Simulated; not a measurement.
# Bi2Pd4O8Li2, a composed functional: a self-consistent calculation at fixed positions

Program: an electronic-structure code (development build), plane waves with its own PAW datasets. The cell matches entry 1000075 of the Crystallography Open Database, at 1.016 times its volume per atom.

## Input

Lengths are in Å, energies in eV and positions fractional. Keys for the starting density, mixing and convergence are left out.

```yaml
crystal:
  lattice:
    - [6.94656601, 0.0, 0.0]
    - [0.0, 6.94656601, 0.0]
    - [0.0, 0.0, 4.37817905]
  atoms:
    - { symbol: Bi, position: [0.25, 0.25, 0.4956] }
    - { symbol: Bi, position: [0.75, 0.75, 0.5044] }
    - { symbol: Pd, position: [0.0, 0.0, 0.0] }
    - { symbol: Pd, position: [0.5, 0.0, 0.0] }
    - { symbol: Pd, position: [0.5, 0.5, 0.0] }
    - { symbol: Pd, position: [0.0, 0.5, 0.0] }
    - { symbol: O, position: [0.25, 0.9778, 0.235] }
    - { symbol: O, position: [0.5222, 0.25, 0.235] }
    - { symbol: O, position: [0.25, 0.5222, 0.235] }
    - { symbol: O, position: [0.9778, 0.25, 0.235] }
    - { symbol: O, position: [0.75, 0.0222, 0.765] }
    - { symbol: O, position: [0.0222, 0.75, 0.765] }
    - { symbol: O, position: [0.75, 0.4778, 0.765] }
    - { symbol: O, position: [0.4778, 0.75, 0.765] }
    - { symbol: Li, position: [0.75, 0.25, 0.5] }
    - { symbol: Li, position: [0.25, 0.75, 0.5] }
kpoints:
  mp_grid: { grid: [3, 3, 4], shift: [0.0, 0.0, 0.5] }
magnetization:
  spin_polarized: false
scf:
  occupations: { method: methfessel_paxton, width: 0.095 }
  lower_state_search: "off"
hamiltonian:
  pseudopotentials: { kind: paw }
  xc: { exchange: { pbe: 0.12, rpw86: 0.88 }, correlation: pbe }
basis:
  ecutwfc: 420
```

## Result

- Free energy: -57982.1648 eV per cell, -3623.8853 eV per atom (its zero depends on the PAW datasets)
- Energy extrapolated to zero smearing: -57982.1648 eV per cell
- Valence electrons: 156
- k-points at the start of the run: 6
- Spin: not polarised

Electrons near each atom are the smooth valence density's integral over a sphere (radii in Å: Bi 1.40, Pd 1.40, O 0.95, Li 1.40). The spheres may overlap, only waves up to 11 Å⁻¹ are summed, and the values aren't ionic charges.

| Atom | Electrons |
|---|---|
| Bi 1 | 12.85 |
| Bi 2 | 12.85 |
| Pd 3 | 17.57 |
| Pd 4 | 17.57 |
| Pd 5 | 17.57 |
| Pd 6 | 17.57 |
| O 7 | 5.69 |
| O 8 | 5.69 |
| O 9 | 5.69 |
| O 10 | 5.69 |
| O 11 | 5.69 |
| O 12 | 5.69 |
| O 13 | 5.69 |
| O 14 | 5.69 |
| Li 15 | 3.65 |
| Li 16 | 3.65 |

Long-wave Fourier components of the smooth valence density, as its integral over the cell times exp(-iG·r), in electrons:

| h k l | d, Å | Re | Im |
|---|---|---|---|
| 1 1 0 | 4.912 | -11.7 | 0.00 |
| 1 -1 0 | 4.912 | 11.7 | 0.00 |
| 0 0 1 | 4.378 | 35.7 | 0.00 |
| 0 1 1 | 3.704 | -17.3 | 0.00 |
| 0 1 -1 | 3.704 | 17.3 | 0.00 |
| 1 0 1 | 3.704 | -17.3 | 0.00 |
| 1 0 -1 | 3.704 | 17.3 | 0.00 |
| 0 2 0 | 3.473 | 28.2 | 0.00 |
| 2 0 0 | 3.473 | 28.2 | 0.00 |
| 1 1 1 | 3.268 | 13.5 | 0.00 |
| 1 1 -1 | 3.268 | 13.5 | 0.00 |
| 1 -1 1 | 3.268 | -13.5 | 0.00 |
| 1 -1 -1 | 3.268 | -13.5 | 0.00 |
| 0 2 1 | 2.721 | 60.3 | 0.00 |

This state isn't known to be the ground state.
